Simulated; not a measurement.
# NiI2, a composed functional: a self-consistent calculation at fixed positions

Program: an electronic-structure code (development build), plane waves with its own PAW datasets. The cell is a known structure type with other elements put in, then strained and with its atoms displaced. It was generated, and needn't be a real material.

## Input

Lengths are in Å, energies in eV and positions fractional. Keys for the starting density, mixing and convergence are left out.

```yaml
crystal:
  lattice:
    - [1.98001, 3.459431, 0.035261]
    - [-2.052157, 3.501085, -0.037071]
    - [0.121466, -0.001754, 6.571624]
  atoms:
    - { symbol: Ni, position: [0.997317, 0.986993, 0.997309] }
    - { symbol: I, position: [0.331802, 0.337016, 0.241503] }
    - { symbol: I, position: [0.658495, 0.679491, 0.756195] }
kpoints:
  mp_grid: { grid: [3, 3, 2], shift: [0, 0, 0] }
magnetization:
  spin_polarized: false
scf:
  occupations: { method: cold, width: 0.0536 }
hamiltonian:
  pseudopotentials: { kind: paw }
  xc:
    exchange: pbe
    correlation: pbe
    exx: [{ coeff: 0.184, omega: 0.935 }, { coeff: 0.105 }]
basis:
  ecutwfc: 420
```

## Result

The hybrid ran on the mesh above. Its free energy and density were then corrected to a 5×5×3 mesh, by adding the change that a PBE run showed between the two meshes.

- Free energy: -20869.7509 eV per cell, -6956.5836 eV per atom (its zero depends on the PAW datasets)
- Valence electrons: 52
- k-points at the start of the run: 10
- Spin: not polarised

Electrons near each atom are the smooth valence density's integral over a sphere (radii in Å: Ni 1.38, I 1.40). The spheres may overlap, only waves up to 11 Å⁻¹ are summed, and the values aren't ionic charges.

| Atom | Electrons |
|---|---|
| Ni 1 | 17.18 |
| I 2 | 15.02 |
| I 3 | 15.03 |

Long-wave Fourier components of the smooth valence density, as its integral over the cell times exp(-iG·r), in electrons:

| h k l | d, Å | Re | Im |
|---|---|---|---|
| 0 0 1 | 6.568 | 18.2 | 0.29 |
| 0 1 0 | 3.519 | 3.65 | 1.74 |
| 1 1 0 | 3.480 | 2.92 | 1.67 |
| 1 0 0 | 3.456 | 2.75 | -0.11 |
| 0 0 2 | 3.284 | -7.44 | 0.17 |
| 0 1 -1 | 3.144 | 31.7 | -0.16 |
| 1 0 1 | 3.099 | -4.39 | -0.22 |
| 1 1 1 | 3.075 | 30.9 | 1.34 |
| 1 1 -1 | 3.075 | -4.53 | 1.66 |
| 0 1 1 | 3.062 | -4.86 | 2.20 |
| 1 0 -1 | 3.020 | 30.5 | 0.39 |
| 0 1 -2 | 2.440 | 21.2 | 0.00 |
| 1 0 2 | 2.419 | 19.1 | 0.93 |
| 1 1 2 | 2.388 | 21.2 | 1.54 |

This state isn't known to be the ground state.
